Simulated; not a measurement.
# S, PBE: a self-consistent calculation at fixed positions

Program: an electronic-structure code (development build), plane waves with its own PAW datasets. The system is an isolated atom, molecule or cluster in a periodic box.

## Input

Lengths are in Å, energies in eV and positions fractional. Keys for the starting density, mixing and convergence are left out.

```yaml
crystal:
  lattice:
    - [7.414453, 0.0, 0.0]
    - [0.0, 9.204842, 0.0]
    - [0.0, 0.0, 9.218195]
  atoms:
    - { symbol: S, position: [0.863276, 0.163626, 0.761951] }
kpoints:
  mp_grid: { grid: [1, 1, 1], shift: [0.0, 0.0, 0.0] }
magnetization:
  spin_polarized: false
scf:
  occupations: { method: fermi_dirac }
  lower_state_search: "off"
hamiltonian:
  pseudopotentials: { kind: paw }
  xc: pbe
basis:
  ecutwfc: 420
```

## Result

- Free energy: -898.3459 eV per cell, -898.3459 eV per atom (its zero depends on the PAW datasets)
- Energy extrapolated to zero smearing: -898.1550 eV per cell
- Valence electrons: 6
- k-points at the start of the run: 1
- Spin: not polarised

Electrons near each atom are the smooth valence density's integral over a sphere (radii in Å: S 1.32). The spheres may overlap, only waves up to 11 Å⁻¹ are summed, and the values aren't ionic charges.

| Atom | Electrons |
|---|---|
| S 1 | 4.69 |

Long-wave Fourier components of the smooth valence density, as its integral over the cell times exp(-iG·r), in electrons:

| h k l | d, Å | Re | Im |
|---|---|---|---|
| 0 0 1 | 9.218 | 0.41 | 5.43 |
| 0 1 0 | 9.205 | 2.81 | -4.66 |
| 1 0 0 | 7.415 | 3.37 | 3.91 |
| 0 1 1 | 6.513 | 4.41 | 2.23 |
| 0 1 -1 | 6.513 | -4.02 | -2.86 |
| 1 0 1 | 5.777 | -3.31 | 3.32 |
| 1 0 -1 | 5.777 | 3.77 | -2.79 |
| 1 1 0 | 5.774 | 4.62 | -0.79 |
| 1 -1 0 | 5.774 | -1.46 | 4.45 |
| 1 1 1 | 4.894 | 1.03 | 4.14 |
| 1 1 -1 | 4.894 | -0.40 | -4.25 |
| 1 -1 1 | 4.894 | -4.14 | -1.02 |
| 1 -1 -1 | 4.894 | 3.94 | 1.63 |
| 0 0 2 | 4.609 | -4.04 | 0.61 |

This state isn't known to be the ground state.
